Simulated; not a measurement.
# PbCrS3, B3LYP: a self-consistent calculation at fixed positions

Program: an electronic-structure code (development build), plane waves with its own PAW datasets. The cell is a known structure type with other elements put in, at an estimated volume. It was generated, and needn't be a real material.

## Input

Lengths are in Å, energies in eV and positions fractional. Keys for the starting density, mixing and convergence are left out.

```yaml
crystal:
  lattice:
    - [4.55943895, 0.0, 0.0]
    - [0.0, 4.55943895, 0.0]
    - [0.0, 0.0, 4.55943895]
  atoms:
    - { symbol: Pb, position: [0.0, 0.0, 0.0], spin: 0.0 }
    - { symbol: Cr, position: [0.5, 0.5, 0.5], spin: 3.0 }
    - { symbol: S, position: [0.0, 0.5, 0.5], spin: 0.0 }
    - { symbol: S, position: [0.5, 0.0, 0.5], spin: 0.0 }
    - { symbol: S, position: [0.5, 0.5, 0.0], spin: 0.0 }
kpoints:
  mp_grid: { grid: [4, 4, 4], shift: [0, 0, 0] }
magnetization:
  spin_polarized: true
scf:
  occupations: { method: fermi_dirac, width: 0.0194 }
hamiltonian:
  pseudopotentials: { kind: paw }
  xc: b3lyp
basis:
  ecutwfc: 420
```

## Result

- Free energy: -18026.0392 eV per cell, -3605.2078 eV per atom (its zero depends on the PAW datasets)
- Energy extrapolated to zero smearing: -18026.0383 eV per cell
- Valence electrons: 46
- k-points at the start of the run: 10
- Spin: collinear
- Total spin moment of the cell: about 2.4 μB

Electrons near each atom are the smooth valence density's integral over a sphere (radii in Å: Pb 1.40, Cr 1.40, S 1.32). The spheres may overlap, only waves up to 11 Å⁻¹ are summed, and the values aren't ionic charges. The spin moments are the program's own, from other spheres that don't overlap.

| Atom | Electrons | Spin moment, μB |
|---|---|---|
| Pb 1 | 11.75 | 0.06 |
| Cr 2 | 13.85 | 2.44 |
| S 3 | 5.46 | -0.11 |
| S 4 | 5.46 | -0.11 |
| S 5 | 5.46 | -0.11 |

Long-wave Fourier components of the smooth valence density, as its integral over the cell times exp(-iG·r), in electrons:

| h k l | d, Å | Re | Im |
|---|---|---|---|
| 0 0 1 | 4.559 | -5.50 | 0.00 |
| 0 1 0 | 4.559 | -5.50 | 0.00 |
| 1 0 0 | 4.559 | -5.50 | 0.00 |
| 0 1 1 | 3.224 | 14.7 | 0.00 |
| 0 1 -1 | 3.224 | 14.7 | 0.00 |
| 1 0 1 | 3.224 | 14.7 | 0.00 |
| 1 0 -1 | 3.224 | 14.7 | 0.00 |
| 1 1 0 | 3.224 | 14.7 | 0.00 |
| 1 -1 0 | 3.224 | 14.7 | 0.00 |
| 1 1 1 | 2.632 | 4.09 | 0.00 |
| 1 1 -1 | 2.632 | 4.11 | 0.00 |
| 1 -1 1 | 2.632 | 4.09 | 0.00 |
| 1 -1 -1 | 2.632 | 4.09 | 0.00 |
| 0 0 2 | 2.280 | 17.0 | 0.00 |

This state isn't known to be the ground state. A hybrid can settle in a wrong state on a partly filled d or f shell, so these values are doubtful.
